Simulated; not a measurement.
# Sb2O4ClLi, r2SCAN: a self-consistent calculation at fixed positions

Program: an electronic-structure code (development build), plane waves with its own PAW datasets. The cell is a known structure type with other elements put in, at an estimated volume. It was generated, and needn't be a real material.

## Input

Lengths are in Å, energies in eV and positions fractional. Keys for the starting density, mixing and convergence are left out.

```yaml
crystal:
  lattice:
    - [3.658347, 0.0, 0.0]
    - [0.0, 3.658347, 0.0]
    - [0.0, 0.0, 8.420947]
  atoms:
    - { symbol: Sb, position: [0.5, 0.5, 0.7172] }
    - { symbol: Sb, position: [0.5, 0.5, 0.2828] }
    - { symbol: O, position: [0.5, 0.0, 0.842] }
    - { symbol: O, position: [0.0, 0.5, 0.842] }
    - { symbol: O, position: [0.5, 0.0, 0.158] }
    - { symbol: O, position: [0.0, 0.5, 0.158] }
    - { symbol: Cl, position: [0.0, 0.0, 0.5] }
    - { symbol: Li, position: [0.0, 0.0, 0.0] }
kpoints:
  mp_grid: { grid: [5, 5, 2], shift: [0.5, 0.5, 0.0] }
magnetization:
  spin_polarized: false
scf:
  occupations: { method: fermi_dirac }
  lower_state_search: "off"
hamiltonian:
  pseudopotentials: { kind: paw }
  xc: r2scan
basis:
  ecutwfc: 500
```

## Result

- Free energy: -16559.8769 eV per cell, -2069.9846 eV per atom (its zero depends on the PAW datasets)
- Energy extrapolated to zero smearing: -16559.7994 eV per cell
- Valence electrons: 64
- k-points at the start of the run: 12
- Spin: not polarised

Electrons near each atom are the smooth valence density's integral over a sphere (radii in Å: Sb 1.40, O 0.95, Cl 1.28, Li 1.40). The spheres may overlap, only waves up to 11 Å⁻¹ are summed, and the values aren't ionic charges.

| Atom | Electrons |
|---|---|
| Sb 1 | 13.09 |
| Sb 2 | 13.09 |
| O 3 | 5.62 |
| O 4 | 5.62 |
| O 5 | 5.62 |
| O 6 | 5.62 |
| Cl 7 | 6.21 |
| Li 8 | 2.89 |

Long-wave Fourier components of the smooth valence density, as its integral over the cell times exp(-iG·r), in electrons:

| h k l | d, Å | Re | Im |
|---|---|---|---|
| 0 0 1 | 8.421 | 3.46 | 0.00 |
| 0 0 2 | 4.210 | -21.1 | 0.00 |
| 0 1 0 | 3.658 | -13.5 | 0.00 |
| 1 0 0 | 3.658 | -13.5 | 0.00 |
| 0 1 1 | 3.355 | 2.01 | 0.00 |
| 0 1 -1 | 3.355 | 2.01 | 0.00 |
| 1 0 1 | 3.355 | 2.01 | 0.00 |
| 1 0 -1 | 3.355 | 2.01 | 0.00 |
| 0 0 3 | 2.807 | -8.51 | 0.00 |
| 0 1 2 | 2.762 | 19.8 | 0.00 |
| 0 1 -2 | 2.762 | 19.8 | 0.00 |
| 1 0 2 | 2.762 | 19.8 | 0.00 |
| 1 0 -2 | 2.762 | 19.8 | 0.00 |
| 1 1 0 | 2.587 | 3.90 | 0.00 |

This state isn't known to be the ground state.
